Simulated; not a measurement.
# GdGe2Ti2, PBE: a self-consistent calculation at fixed positions

Program: an electronic-structure code (development build), plane waves with its own PAW datasets. The cell is a crystal's, with a point defect. It was generated, and needn't be a real material.

## Input

Lengths are in Å, energies in eV and positions fractional. Keys for the starting density, mixing and convergence are left out.

```yaml
crystal:
  lattice:
    - [-0.057935, 4.060024, -0.097125]
    - [4.022446, -0.057935, 0.032514]
    - [1.920398, 2.185825, -7.95225]
  atoms:
    - { symbol: Gd, position: [0.67656, 0.736808, 0.628181] }
    - { symbol: Ge, position: [0.201959, 0.067384, 0.724909] }
    - { symbol: Ge, position: [0.804334, 0.875668, 0.267959] }
    - { symbol: Ti, position: [0.033415, 0.536496, 0.976091] }
    - { symbol: Ti, position: [0.498007, 0.992304, 0.062734] }
kpoints:
  mp_grid: { grid: [5, 5, 3], shift: [0.5, 0.5, 0.0] }
magnetization:
  spin_polarized: false
scf:
  occupations: { method: fermi_dirac }
  lower_state_search: "off"
hamiltonian:
  pseudopotentials: { kind: paw }
  xc: pbe
basis:
  ecutwfc: 420
```

## Result

- Free energy: -22913.5833 eV per cell, -4582.7167 eV per atom (its zero depends on the PAW datasets)
- Energy extrapolated to zero smearing: -22913.1064 eV per cell
- Valence electrons: 70
- k-points at the start of the run: 38
- Spin: not polarised

Electrons near each atom are the smooth valence density's integral over a sphere (radii in Å: Gd 1.40, Ge 1.40, Ti 1.40). The spheres may overlap, only waves up to 11 Å⁻¹ are summed, and the values aren't ionic charges.

| Atom | Electrons |
|---|---|
| Gd 1 | 15.98 |
| Ge 2 | 13.12 |
| Ge 3 | 12.91 |
| Ti 4 | 10.71 |
| Ti 5 | 10.76 |

Long-wave Fourier components of the smooth valence density, as its integral over the cell times exp(-iG·r), in electrons:

| h k l | d, Å | Re | Im |
|---|---|---|---|
| 0 0 1 | 7.913 | 6.17 | 9.12 |
| 1 0 1 | 3.974 | 16.3 | -9.17 |
| 0 0 2 | 3.956 | -7.57 | -17.3 |
| 0 1 0 | 3.911 | 17.1 | 18.4 |
| 1 0 0 | 3.885 | 1.01 | 9.20 |
| 0 1 1 | 3.883 | 0.79 | -9.65 |
| 1 0 2 | 3.291 | 1.24 | 10.6 |
| 0 1 -1 | 3.221 | -4.87 | -3.02 |
| 0 1 2 | 3.175 | -9.39 | -9.47 |
| 1 0 -1 | 3.145 | -8.99 | -7.89 |
| 1 -1 0 | 2.896 | 10.3 | 0.91 |
| 1 1 1 | 2.816 | 14.9 | 4.98 |
| 1 -1 1 | 2.760 | -12.8 | 4.07 |
| 1 -1 -1 | 2.682 | -28.8 | -7.32 |

This state isn't known to be the ground state.
